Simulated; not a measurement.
# TbS2Na, a composed functional: a self-consistent calculation at fixed positions

Program: an electronic-structure code (development build), plane waves with its own PAW datasets. The cell is a known structure type with other elements put in, at an estimated volume. It was generated, and needn't be a real material.

## Input

Lengths are in Å, energies in eV and positions fractional. Keys for the starting density, mixing and convergence are left out.

```yaml
crystal:
  lattice:
    - [1.97378, 3.418686, 0.0]
    - [-1.97378, 3.418686, 0.0]
    - [0.0, -2.279121, 6.670423]
  atoms:
    - { symbol: Tb, position: [0.0, 0.0, 0.0], spin: 6.0 }
    - { symbol: S, position: [0.25716, 0.25716, 0.77148], spin: 0.0 }
    - { symbol: S, position: [0.74284, 0.74284, 0.22852], spin: 0.0 }
    - { symbol: Na, position: [0.5, 0.5, 0.5], spin: 0.0 }
kpoints:
  mp_grid: { grid: [5, 5, 3], shift: [0, 0, 0] }
magnetization:
  spin_polarized: true
scf:
  occupations: { method: cold, width: 0.1059 }
hamiltonian:
  pseudopotentials: { kind: paw }
  xc: { exchange: pbesol, correlation: pbesol, exx: { coeff: 0.237 } }
basis:
  ecutwfc: 420
```

## Result

- Free energy: -13133.0565 eV per cell, -3283.2641 eV per atom (its zero depends on the PAW datasets)
- Energy extrapolated to zero smearing: -13133.0565 eV per cell
- Valence electrons: 40
- k-points at the start of the run: 24
- Spin: collinear
- Total spin moment of the cell: about 6.0 μB

Electrons near each atom are the smooth valence density's integral over a sphere (radii in Å: Tb 1.40, S 1.32, Na 1.40). The spheres may overlap, only waves up to 11 Å⁻¹ are summed, and the values aren't ionic charges. The spin moments are the program's own, from other spheres that don't overlap.

| Atom | Electrons | Spin moment, μB |
|---|---|---|
| Tb 1 | 16.66 | 5.98 |
| S 2 | 5.42 | -0.02 |
| S 3 | 5.42 | -0.02 |
| Na 4 | 8.26 | 0.00 |

Long-wave Fourier components of the smooth valence density, as its integral over the cell times exp(-iG·r), in electrons:

| h k l | d, Å | Re | Im |
|---|---|---|---|
| 0 0 1 | 6.670 | 9.81 | 0.00 |
| 1 1 -1 | 3.370 | 5.16 | 0.00 |
| 0 1 0 | 3.370 | 5.16 | 0.00 |
| 1 0 0 | 3.370 | 5.16 | 0.00 |
| 0 0 2 | 3.335 | 13.2 | 0.00 |
| 1 1 0 | 3.235 | 12.9 | 0.00 |
| 0 1 -1 | 3.235 | 12.9 | 0.00 |
| 1 0 -1 | 3.235 | 12.9 | 0.00 |
| 0 1 1 | 2.823 | 22.1 | 0.00 |
| 1 1 -2 | 2.823 | 22.1 | 0.00 |
| 1 0 1 | 2.823 | 22.1 | 0.00 |
| 1 1 1 | 2.599 | 2.99 | 0.00 |
| 0 1 -2 | 2.599 | 2.99 | 0.00 |
| 1 0 -2 | 2.599 | 2.99 | 0.00 |

This state isn't known to be the ground state. An open f shell has many self-consistent states, and a run often ends in a higher one.
